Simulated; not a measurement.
# Fe4Ta2Se8K2, PBE: a self-consistent calculation at fixed positions

Program: an electronic-structure code (development build), plane waves with its own PAW datasets. The cell is a known structure type with other elements put in, at an estimated volume. It was generated, and needn't be a real material.

## Input

Lengths are in Å, energies in eV and positions fractional. Keys for the starting density, mixing and convergence are left out.

```yaml
crystal:
  lattice:
    - [-7.556606, 0.0, 0.0]
    - [0.0, 0.0, 5.544168]
    - [0.0, 9.193356, 2.772084]
  atoms:
    - { symbol: Fe, position: [0.75, 0.80683, 0.21514] }
    - { symbol: Fe, position: [0.25, 0.02197, 0.78486] }
    - { symbol: Ta, position: [0.75, 0.29605, 0.22026] }
    - { symbol: Ta, position: [0.25, 0.51631, 0.77974] }
    - { symbol: Se, position: [0.75, 0.43802, 0.42476] }
    - { symbol: Se, position: [0.25, 0.86278, 0.57524] }
    - { symbol: K, position: [0.75, 0.83527, 0.63326] }
    - { symbol: K, position: [0.25, 0.46853, 0.36674] }
    - { symbol: Se, position: [0.75, 0.64392, 0.0073] }
    - { symbol: Se, position: [0.25, 0.65122, 0.9927] }
    - { symbol: Fe, position: [0.0, 0.3881, 0.0] }
    - { symbol: Fe, position: [0.5, 0.3881, 0.0] }
    - { symbol: Se, position: [0.00584, 0.04716, 0.21884] }
    - { symbol: Se, position: [0.99416, 0.266, 0.78116] }
    - { symbol: Se, position: [0.49416, 0.04716, 0.21884] }
    - { symbol: Se, position: [0.50584, 0.266, 0.78116] }
kpoints:
  mp_grid: { grid: [3, 4, 2], shift: [0.0, 0.0, 0.5] }
magnetization:
  spin_polarized: false
scf:
  occupations: { method: fermi_dirac, width: 0.1019 }
  lower_state_search: "off"
hamiltonian:
  pseudopotentials: { kind: paw }
  xc: pbe
basis:
  ecutwfc: 420
```

## Result

- Free energy: -84621.5251 eV per cell, -5288.8453 eV per atom (its zero depends on the PAW datasets)
- Energy extrapolated to zero smearing: -84621.2492 eV per cell
- Valence electrons: 236
- k-points at the start of the run: 8
- Spin: not polarised

Electrons near each atom are the smooth valence density's integral over a sphere (radii in Å: Fe 1.40, Ta 1.40, Se 1.40, K 1.40). The spheres may overlap, only waves up to 11 Å⁻¹ are summed, and the values aren't ionic charges.

| Atom | Electrons |
|---|---|
| Fe 1 | 15.86 |
| Fe 2 | 15.86 |
| Ta 3 | 11.72 |
| Ta 4 | 11.72 |
| Se 5 | 15.24 |
| Se 6 | 15.24 |
| K 7 | 7.80 |
| K 8 | 7.80 |
| Se 9 | 15.36 |
| Se 10 | 15.36 |
| Fe 11 | 15.88 |
| Fe 12 | 15.88 |
| Se 13 | 15.27 |
| Se 14 | 15.27 |
| Se 15 | 15.27 |
| Se 16 | 15.27 |

Long-wave Fourier components of the smooth valence density, as its integral over the cell times exp(-iG·r), in electrons:

| h k l | d, Å | Re | Im |
|---|---|---|---|
| 0 0 1 | 9.193 | 46.0 | 0.00 |
| 1 0 1 | 5.838 | 50.5 | 0.00 |
| 1 0 -1 | 5.838 | -50.5 | 0.00 |
| 0 1 0 | 5.308 | -15.6 | -19.4 |
| 0 1 1 | 5.308 | -15.6 | -19.4 |
| 0 0 2 | 4.597 | -23.5 | 0.00 |
| 1 1 0 | 4.344 | 4.37 | -14.7 |
| 1 1 1 | 4.344 | -4.37 | 14.7 |
| 1 -1 0 | 4.344 | -4.37 | -14.7 |
| 1 -1 -1 | 4.344 | 4.37 | 14.7 |
| 0 1 2 | 4.112 | -35.1 | -0.99 |
| 0 1 -1 | 4.112 | -35.1 | -0.99 |
| 1 0 2 | 3.927 | 10.5 | 0.00 |
| 1 0 -2 | 3.927 | -10.5 | 0.00 |

This state isn't known to be the ground state.
